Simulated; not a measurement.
# Rh4Th2, PBE with spin-orbit coupling: a self-consistent calculation at fixed positions

Program: an electronic-structure code (development build), plane waves with its own PAW datasets. The cell is a known structure type with other elements put in, at an estimated volume. It was generated, and needn't be a real material.

## Input

Lengths are in Å, energies in eV and positions fractional. Keys for the starting density, mixing and convergence are left out.

```yaml
crystal:
  lattice:
    - [5.301742, 0.0, 0.0]
    - [-2.650871, 4.591444, 0.0]
    - [0.0, -3.060959, 4.346939]
  atoms:
    - { symbol: Rh, position: [0.5, 0.0, 0.0] }
    - { symbol: Rh, position: [0.0, 0.5, 0.0] }
    - { symbol: Rh, position: [0.5, 0.5, 0.0] }
    - { symbol: Rh, position: [0.5, 0.0, 0.5] }
    - { symbol: Th, position: [0.125, 0.25, 0.375] }
    - { symbol: Th, position: [0.875, 0.75, 0.625] }
kpoints:
  mp_grid: { grid: [4, 5, 4], shift: [0.0, 0.0, 0.5] }
magnetization:
  noncollinear: true
  spin_orbit: true
scf:
  occupations: { method: fermi_dirac }
hamiltonian:
  pseudopotentials: { kind: paw_fr }
  xc: pbe
basis:
  ecutwfc: 420
```

## Result

- Free energy: -52237.1367 eV per cell, -8706.1895 eV per atom (its zero depends on the PAW datasets)
- Energy extrapolated to zero smearing: -52237.0583 eV per cell
- Valence electrons: 92
- k-points at the start of the run: 40
- Spin: spinor wavefunctions, with every site's spin moment under 0.01 μB

Electrons near each atom are the smooth valence density's integral over a sphere (radii in Å: Rh 1.40, Th 1.40). The spheres may overlap, only waves up to 11 Å⁻¹ are summed, and the values aren't ionic charges.

| Atom | Electrons |
|---|---|
| Rh 1 | 16.53 |
| Rh 2 | 16.54 |
| Rh 3 | 16.54 |
| Rh 4 | 16.53 |
| Th 5 | 8.75 |
| Th 6 | 8.75 |

Long-wave Fourier components of the smooth valence density, as the integral over the cell of the density times exp(-iG·r), in electrons:

| h k l | d, Å | Re | Im |
|---|---|---|---|
| 0 0 1 | 4.347 | 17.5 | 0.00 |
| 0 1 -1 | 4.331 | -17.5 | 0.00 |
| 1 0 0 | 4.331 | -17.4 | 0.00 |
| 1 -1 0 | 4.331 | -17.4 | 0.00 |
| 1 0 1 | 2.658 | -5.67 | 0.00 |
| 1 -1 -1 | 2.658 | -5.67 | 0.00 |
| 0 1 -2 | 2.658 | -5.68 | 0.00 |
| 1 1 -1 | 2.651 | 5.63 | 0.00 |
| 1 -2 1 | 2.651 | 5.63 | 0.00 |
| 2 -1 0 | 2.651 | 5.63 | 0.00 |
| 0 1 1 | 2.268 | -18.5 | 0.00 |
| 1 0 -2 | 2.268 | -18.5 | 0.00 |
| 1 -1 2 | 2.268 | -18.5 | 0.00 |
| 1 1 0 | 2.263 | -18.4 | 0.00 |

This state isn't known to be the ground state.
